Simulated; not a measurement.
# YbFe5, r2SCAN: a self-consistent calculation at fixed positions

Program: an electronic-structure code (development build), plane waves with its own PAW datasets. The cell is a known structure type with other elements put in, then strained and with its atoms displaced. It was generated, and needn't be a real material.

## Input

Lengths are in Å, energies in eV and positions fractional. Keys for the starting density, mixing and convergence are left out.

```yaml
crystal:
  lattice:
    - [4.969573, -0.006955, 0.004378]
    - [-2.49081, 4.286589, -0.006106]
    - [0.003663, -0.003784, 4.158527]
  atoms:
    - { symbol: Yb, position: [0.987672, 0.967255, 0.004577] }
    - { symbol: Fe, position: [0.324513, 0.723646, 0.028717] }
    - { symbol: Fe, position: [0.664208, 0.34383, 0.97585] }
    - { symbol: Fe, position: [0.491478, 0.000388, 0.462612] }
    - { symbol: Fe, position: [0.509829, 0.478966, 0.453838] }
    - { symbol: Fe, position: [0.995085, 0.463983, 0.50077] }
kpoints:
  mp_grid: { grid: [4, 4, 4], shift: [0.5, 0.5, 0.0] }
magnetization:
  spin_polarized: false
scf:
  occupations: { method: gaussian, width: 0.0351 }
  lower_state_search: standard
hamiltonian:
  pseudopotentials: { kind: paw }
  xc: r2scan
basis:
  ecutwfc: 500
```

## Result

- Free energy: -36228.9946 eV per cell, -6038.1658 eV per atom (its zero depends on the PAW datasets)
- Energy extrapolated to zero smearing: -36228.9875 eV per cell
- Valence electrons: 104
- k-points at the start of the run: 32
- Spin: not polarised

Electrons near each atom are the smooth valence density's integral over a sphere (radii in Å: Yb 1.40, Fe 1.40). The spheres may overlap, only waves up to 11 Å⁻¹ are summed, and the values aren't ionic charges.

| Atom | Electrons |
|---|---|
| Yb 1 | 22.15 |
| Fe 2 | 15.94 |
| Fe 3 | 15.90 |
| Fe 4 | 16.06 |
| Fe 5 | 15.86 |
| Fe 6 | 15.84 |

Long-wave Fourier components of the smooth valence density, as its integral over the cell times exp(-iG·r), in electrons:

| h k l | d, Å | Re | Im |
|---|---|---|---|
| 1 -1 0 | 4.304 | -10.7 | -7.45 |
| 1 0 0 | 4.293 | -6.92 | 1.59 |
| 0 1 0 | 4.283 | -3.59 | 1.25 |
| 0 0 1 | 4.159 | 6.51 | -7.79 |
| 1 -1 1 | 2.994 | 15.8 | -5.28 |
| 1 0 1 | 2.988 | 12.8 | 6.05 |
| 1 -1 -1 | 2.987 | 11.9 | -4.99 |
| 0 1 -1 | 2.986 | 15.6 | 9.66 |
| 1 0 -1 | 2.986 | 19.3 | -5.07 |
| 0 1 1 | 2.981 | 21.9 | 8.53 |
| 2 -1 0 | 2.485 | 23.7 | 10.1 |
| 1 -2 0 | 2.479 | 20.3 | 2.39 |
| 1 1 0 | 2.473 | 23.7 | -1.85 |
| 2 -2 0 | 2.152 | 34.8 | -10.6 |

This state isn't known to be the ground state.
